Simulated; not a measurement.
# S4C4Pb2N4, a composed functional: a self-consistent calculation at fixed positions

Program: an electronic-structure code (development build), plane waves with its own PAW datasets. The cell matches entry 2106398 of the Crystallography Open Database, at 1.036 times its volume per atom.

## Input

Lengths are in Å, energies in eV and positions fractional. Keys for the starting density, mixing and convergence are left out.

```yaml
crystal:
  lattice:
    - [4.887955, 3.310918, 0.0]
    - [4.887955, -3.310918, 0.0]
    - [0.345339, 0.0, -8.344019]
  atoms:
    - { symbol: S, position: [0.23562, 0.35094, 0.8282] }
    - { symbol: S, position: [0.64906, 0.76438, 0.6718] }
    - { symbol: S, position: [0.76438, 0.64906, 0.1718] }
    - { symbol: S, position: [0.35094, 0.23562, 0.3282] }
    - { symbol: C, position: [0.51676, 0.24676, 0.89751] }
    - { symbol: C, position: [0.75324, 0.48324, 0.60249] }
    - { symbol: C, position: [0.48324, 0.75324, 0.10249] }
    - { symbol: C, position: [0.24676, 0.51676, 0.39751] }
    - { symbol: Pb, position: [0.11187, 0.88813, 0.75] }
    - { symbol: Pb, position: [0.88813, 0.11187, 0.25] }
    - { symbol: "N", position: [0.7177, 0.1675, 0.94707] }
    - { symbol: "N", position: [0.8325, 0.2823, 0.55293] }
    - { symbol: "N", position: [0.2823, 0.8325, 0.05293] }
    - { symbol: "N", position: [0.1675, 0.7177, 0.44707] }
kpoints:
  mp_grid: { grid: [4, 4, 2], shift: [0.0, 0.0, 0.5] }
magnetization:
  spin_polarized: false
scf:
  occupations: { method: fermi_dirac, width: 0.0112 }
  lower_state_search: "off"
hamiltonian:
  pseudopotentials: { kind: paw }
  xc: { exchange: r2scan, correlation: pbesol }
basis:
  ecutwfc: 500
```

## Result

- Free energy: -30057.9986 eV per cell, -2146.9999 eV per atom (its zero depends on the PAW datasets)
- Energy extrapolated to zero smearing: -30057.9986 eV per cell
- Valence electrons: 88
- k-points at the start of the run: 10
- Spin: not polarised

Electrons near each atom are the smooth valence density's integral over a sphere (radii in Å: S 1.32, C 1.06, Pb 1.40, N 1.02). The spheres may overlap, only waves up to 11 Å⁻¹ are summed, and the values aren't ionic charges.

| Atom | Electrons |
|---|---|
| S 1 | 5.62 |
| S 2 | 5.62 |
| S 3 | 5.62 |
| S 4 | 5.62 |
| C 5 | 4.75 |
| C 6 | 4.75 |
| C 7 | 4.75 |
| C 8 | 4.75 |
| Pb 9 | 11.70 |
| Pb 10 | 11.70 |
| N 11 | 5.30 |
| N 12 | 5.30 |
| N 13 | 5.30 |
| N 14 | 5.30 |

Long-wave Fourier components of the smooth valence density, as its integral over the cell times exp(-iG·r), in electrons:

| h k l | d, Å | Re | Im |
|---|---|---|---|
| 0 1 0 | 5.481 | 8.46 | 0.00 |
| 1 0 0 | 5.481 | 8.46 | 0.00 |
| 1 1 0 | 4.884 | 20.1 | 0.00 |
| 0 1 1 | 4.631 | 2.30 | 0.00 |
| 1 0 1 | 4.631 | -2.30 | 0.00 |
| 0 1 -1 | 4.533 | 13.1 | 0.00 |
| 1 0 -1 | 4.533 | -13.1 | 0.00 |
| 0 0 2 | 4.172 | -11.5 | 0.00 |
| 0 1 2 | 3.357 | 2.48 | 0.00 |
| 1 0 2 | 3.357 | 2.48 | 0.00 |
| 1 -1 0 | 3.311 | -3.18 | 0.00 |
| 0 1 -2 | 3.283 | -22.6 | 0.00 |
| 1 0 -2 | 3.283 | -22.6 | 0.00 |
| 1 1 2 | 3.239 | -21.6 | 0.00 |

This state isn't known to be the ground state.
